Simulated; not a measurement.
# Ge2N2La2, PBE: a self-consistent calculation at fixed positions

Program: an electronic-structure code (development build), plane waves with its own PAW datasets. The cell is a known structure type with other elements put in, then strained and with its atoms displaced. It was generated, and needn't be a real material.

## Input

Lengths are in Å, energies in eV and positions fractional. Keys for the starting density, mixing and convergence are left out.

```yaml
crystal:
  lattice:
    - [2.218488, 3.943096, -0.039735]
    - [-2.209354, 3.937823, -0.004138]
    - [-0.061664, -0.043879, 7.551007]
  atoms:
    - { symbol: Ge, position: [0.362879, 0.334721, 0.450486] }
    - { symbol: Ge, position: [0.728122, 0.641087, 0.92887] }
    - { symbol: "N", position: [0.310812, 0.347313, 0.001053] }
    - { symbol: "N", position: [0.623375, 0.703976, 0.50072] }
    - { symbol: La, position: [0.028078, 0.028878, 0.234095] }
    - { symbol: La, position: [0.915826, 0.096511, 0.726423] }
kpoints:
  mp_grid: { grid: [5, 5, 3], shift: [0.0, 0.0, 0.0] }
magnetization:
  spin_polarized: false
scf:
  occupations: { method: fermi_dirac }
  lower_state_search: "off"
hamiltonian:
  pseudopotentials: { kind: paw }
  xc: pbe
basis:
  ecutwfc: 420
```

## Result

- Free energy: -21856.2538 eV per cell, -3642.7090 eV per atom (its zero depends on the PAW datasets)
- Energy extrapolated to zero smearing: -21856.1851 eV per cell
- Valence electrons: 60
- k-points at the start of the run: 38
- Spin: not polarised

Electrons near each atom are the smooth valence density's integral over a sphere (radii in Å: Ge 1.40, N 1.02, La 1.40). The spheres may overlap, only waves up to 11 Å⁻¹ are summed, and the values aren't ionic charges.

| Atom | Electrons |
|---|---|
| Ge 1 | 12.80 |
| Ge 2 | 12.85 |
| N 3 | 4.39 |
| N 4 | 4.38 |
| La 5 | 8.16 |
| La 6 | 8.26 |

Long-wave Fourier components of the smooth valence density, as its integral over the cell times exp(-iG·r), in electrons:

| h k l | d, Å | Re | Im |
|---|---|---|---|
| 0 0 1 | 7.550 | -1.09 | 1.60 |
| 1 1 0 | 3.940 | -4.01 | -0.29 |
| 1 0 0 | 3.864 | -2.55 | 3.56 |
| 0 1 0 | 3.856 | -5.80 | -4.75 |
| 0 0 2 | 3.775 | 12.7 | 11.9 |
| 1 1 -1 | 3.510 | -8.81 | -8.23 |
| 1 1 1 | 3.477 | 1.28 | -11.7 |
| 1 0 -1 | 3.467 | 16.7 | 9.40 |
| 0 1 1 | 3.446 | -6.46 | 7.38 |
| 0 1 -1 | 3.422 | 2.26 | 11.4 |
| 1 0 1 | 3.412 | -3.97 | 11.1 |
| 1 1 -2 | 2.741 | -15.6 | 12.2 |
| 1 0 -2 | 2.727 | -12.2 | 4.20 |
| 1 1 2 | 2.711 | -15.5 | -4.00 |

This state isn't known to be the ground state.
